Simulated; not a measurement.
# N2As2Mo6, B3LYP: a self-consistent calculation at fixed positions

Program: an electronic-structure code (development build), plane waves with its own PAW datasets. The cell is a known structure type with other elements put in, at an estimated volume. It was generated, and needn't be a real material.

## Input

Lengths are in Å, energies in eV and positions fractional. Keys for the starting density, mixing and convergence are left out.

```yaml
crystal:
  lattice:
    - [0.0, 5.709722, 0.0]
    - [5.709722, 0.0, 0.0]
    - [2.854861, 2.854861, -4.29614]
  atoms:
    - { symbol: "N", position: [0.0, 0.0, 0.0] }
    - { symbol: "N", position: [0.5, 0.5, 0.0] }
    - { symbol: As, position: [0.75, 0.25, 0.5] }
    - { symbol: As, position: [0.25, 0.75, 0.5] }
    - { symbol: Mo, position: [0.685, 0.185, 0.0] }
    - { symbol: Mo, position: [0.185, 0.315, 0.0] }
    - { symbol: Mo, position: [0.315, 0.815, 0.0] }
    - { symbol: Mo, position: [0.815, 0.685, 0.0] }
    - { symbol: Mo, position: [0.25, 0.25, 0.5] }
    - { symbol: Mo, position: [0.75, 0.75, 0.5] }
kpoints:
  mp_grid: { grid: [2, 2, 3], shift: [0, 0, 0] }
magnetization:
  spin_polarized: false
scf:
  occupations: { method: fermi_dirac, width: 0.105 }
hamiltonian:
  pseudopotentials: { kind: paw }
  xc: b3lyp
basis:
  ecutwfc: 420
```

## Result

The hybrid ran on the mesh above. Its free energy and density were then corrected to a 4×4×4 mesh, by adding the change that a BLYP run showed between the two meshes.

- Free energy: -40305.3256 eV per cell, -4030.5326 eV per atom (its zero depends on the PAW datasets)
- Valence electrons: 124
- k-points at the start of the run: 6
- Spin: not polarised

Electrons near each atom are the smooth valence density's integral over a sphere (radii in Å: N 1.02, As 1.40, Mo 1.40). The spheres may overlap, only waves up to 11 Å⁻¹ are summed, and the values aren't ionic charges.

| Atom | Electrons |
|---|---|
| N 1 | 5.23 |
| N 2 | 5.23 |
| As 3 | 14.39 |
| As 4 | 14.39 |
| Mo 5 | 12.94 |
| Mo 6 | 12.95 |
| Mo 7 | 12.94 |
| Mo 8 | 12.95 |
| Mo 9 | 12.74 |
| Mo 10 | 12.74 |

Long-wave Fourier components of the smooth valence density, as its integral over the cell times exp(-iG·r), in electrons:

| h k l | d, Å | Re | Im |
|---|---|---|---|
| 0 0 1 | 4.296 | 4.40 | 0.00 |
| 1 1 1 | 4.037 | -2.24 | 0.00 |
| 1 -1 0 | 4.037 | -2.23 | 0.00 |
| 1 1 0 | 2.942 | 6.43 | 0.00 |
| 1 1 2 | 2.942 | 6.45 | 0.00 |
| 1 -1 1 | 2.942 | 6.44 | 0.00 |
| 1 -1 -1 | 2.942 | 6.44 | 0.00 |
| 0 2 1 | 2.855 | 20.5 | 0.00 |
| 2 0 1 | 2.855 | 20.5 | 0.00 |
| 1 2 1 | 2.448 | 16.2 | 0.00 |
| 1 2 2 | 2.448 | 16.2 | 0.00 |
| 1 -2 0 | 2.448 | -16.2 | 0.00 |
| 1 -2 -1 | 2.448 | -16.2 | 0.00 |
| 2 1 1 | 2.448 | -16.2 | 0.00 |

This state isn't known to be the ground state.
